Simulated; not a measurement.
# Ca3FGe, CAM-B3LYP: a self-consistent calculation at fixed positions

Program: an electronic-structure code (development build), plane waves with its own PAW datasets. The cell is a known structure type with other elements put in, then strained and with its atoms displaced. It was generated, and needn't be a real material.

## Input

Lengths are in Å, energies in eV and positions fractional. Keys for the starting density, mixing and convergence are left out.

```yaml
crystal:
  lattice:
    - [4.823061, -0.072976, -0.000511]
    - [-0.072976, 4.92694, -0.00227]
    - [-0.000511, -0.00227, 4.810473]
  atoms:
    - { symbol: Ca, position: [0.527871, 0.511493, 0.984874] }
    - { symbol: Ca, position: [0.987937, 0.482635, 0.479832] }
    - { symbol: Ca, position: [0.537434, 0.008958, 0.497274] }
    - { symbol: F, position: [0.507433, 0.479238, 0.48294] }
    - { symbol: Ge, position: [0.990068, 0.981672, 0.988046] }
kpoints:
  mp_grid: { grid: [2, 2, 2], shift: [0, 0, 0] }
magnetization:
  spin_polarized: false
scf:
  occupations: { method: fermi_dirac }
hamiltonian:
  pseudopotentials: { kind: paw }
  xc: cam_b3lyp
basis:
  ecutwfc: 420
```

## Result

The hybrid ran on the mesh above. Its free energy and density were then corrected to a 4×4×4 mesh, by adding the change that a BLYP run showed between the two meshes.

- Free energy: -10589.5036 eV per cell, -2117.9007 eV per atom (its zero depends on the PAW datasets)
- Valence electrons: 51
- k-points at the start of the run: 8
- Spin: not polarised

Electrons near each atom are the smooth valence density's integral over a sphere (radii in Å: Ca 1.40, F 0.96, Ge 1.40). The spheres may overlap, only waves up to 11 Å⁻¹ are summed, and the values aren't ionic charges.

| Atom | Electrons |
|---|---|
| Ca 1 | 8.47 |
| Ca 2 | 8.46 |
| Ca 3 | 8.47 |
| F 4 | 6.77 |
| Ge 5 | 12.82 |

Long-wave Fourier components of the smooth valence density, as its integral over the cell times exp(-iG·r), in electrons:

| h k l | d, Å | Re | Im |
|---|---|---|---|
| 0 1 0 | 4.925 | -1.66 | -0.14 |
| 1 0 0 | 4.822 | -1.35 | 4.73 |
| 0 0 1 | 4.811 | -1.60 | -0.12 |
| 1 -1 0 | 3.498 | 9.99 | -0.91 |
| 0 1 -1 | 3.443 | 10.1 | 1.93 |
| 0 1 1 | 3.440 | 9.50 | 4.88 |
| 1 0 -1 | 3.406 | 9.96 | -0.60 |
| 1 0 1 | 3.405 | 9.88 | -0.29 |
| 1 1 0 | 3.395 | 10.0 | 1.48 |
| 1 -1 1 | 2.830 | 19.8 | 0.21 |
| 1 -1 -1 | 2.829 | 19.8 | -2.58 |
| 1 1 -1 | 2.775 | 18.9 | -1.97 |
| 1 1 1 | 2.773 | 18.8 | 0.68 |
| 0 2 0 | 2.463 | 26.7 | 3.02 |

This state isn't known to be the ground state.
